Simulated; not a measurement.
# SeRe2, a composed functional: a self-consistent calculation at fixed positions

Program: an electronic-structure code (development build), plane waves with its own PAW datasets. The cell is a known structure type with other elements put in, at an estimated volume. It was generated, and needn't be a real material.

## Input

Lengths are in Å, energies in eV and positions fractional. Keys for the starting density, mixing and convergence are left out.

```yaml
crystal:
  lattice:
    - [0.0, 3.420737, 3.420737]
    - [3.420737, 0.0, 3.420737]
    - [3.420737, 3.420737, 0.0]
  atoms:
    - { symbol: Se, position: [0.0, 0.0, 0.0] }
    - { symbol: Re, position: [0.25, 0.25, 0.25] }
    - { symbol: Re, position: [0.75, 0.75, 0.75] }
kpoints:
  mp_grid: { grid: [3, 3, 3], shift: [0, 0, 0] }
magnetization:
  spin_polarized: false
scf:
  occupations: { method: fermi_dirac }
hamiltonian:
  pseudopotentials: { kind: paw }
  xc:
    exchange: pbe
    correlation: pbe
    exx: { coeff: 0.337, omega: 0.328 }
basis:
  ecutwfc: 420
```

## Result

The hybrid ran on the mesh above. Its free energy and density were then corrected to a 5×5×5 mesh, by adding the change that a PBE run showed between the two meshes.

- Free energy: -27199.7251 eV per cell, -9066.5750 eV per atom (its zero depends on the PAW datasets)
- Valence electrons: 46
- k-points at the start of the run: 4
- Spin: not polarised

Electrons near each atom are the smooth valence density's integral over a sphere (radii in Å: Se 1.40, Re 1.40). The spheres may overlap, only waves up to 11 Å⁻¹ are summed, and the values aren't ionic charges.

| Atom | Electrons |
|---|---|
| Se 1 | 14.76 |
| Re 2 | 12.93 |
| Re 3 | 12.93 |

Long-wave Fourier components of the smooth valence density, as its integral over the cell times exp(-iG·r), in electrons:

| h k l | d, Å | Re | Im |
|---|---|---|---|
| 0 0 1 | 3.950 | 12.4 | 0.00 |
| 0 1 0 | 3.950 | 12.4 | 0.00 |
| 1 0 0 | 3.950 | 12.4 | 0.00 |
| 1 1 1 | 3.950 | 12.4 | 0.00 |
| 0 1 1 | 3.421 | -6.72 | 0.00 |
| 1 0 1 | 3.421 | -6.72 | 0.00 |
| 1 1 0 | 3.421 | -6.72 | 0.00 |
| 0 1 -1 | 2.419 | 21.6 | 0.00 |
| 1 0 -1 | 2.419 | 21.6 | 0.00 |
| 1 1 2 | 2.419 | 21.6 | 0.00 |
| 1 2 1 | 2.419 | 21.6 | 0.00 |
| 1 -1 0 | 2.419 | 21.6 | 0.00 |
| 2 1 1 | 2.419 | 21.6 | 0.00 |
| 0 1 2 | 2.063 | 7.89 | 0.00 |

This state isn't known to be the ground state.
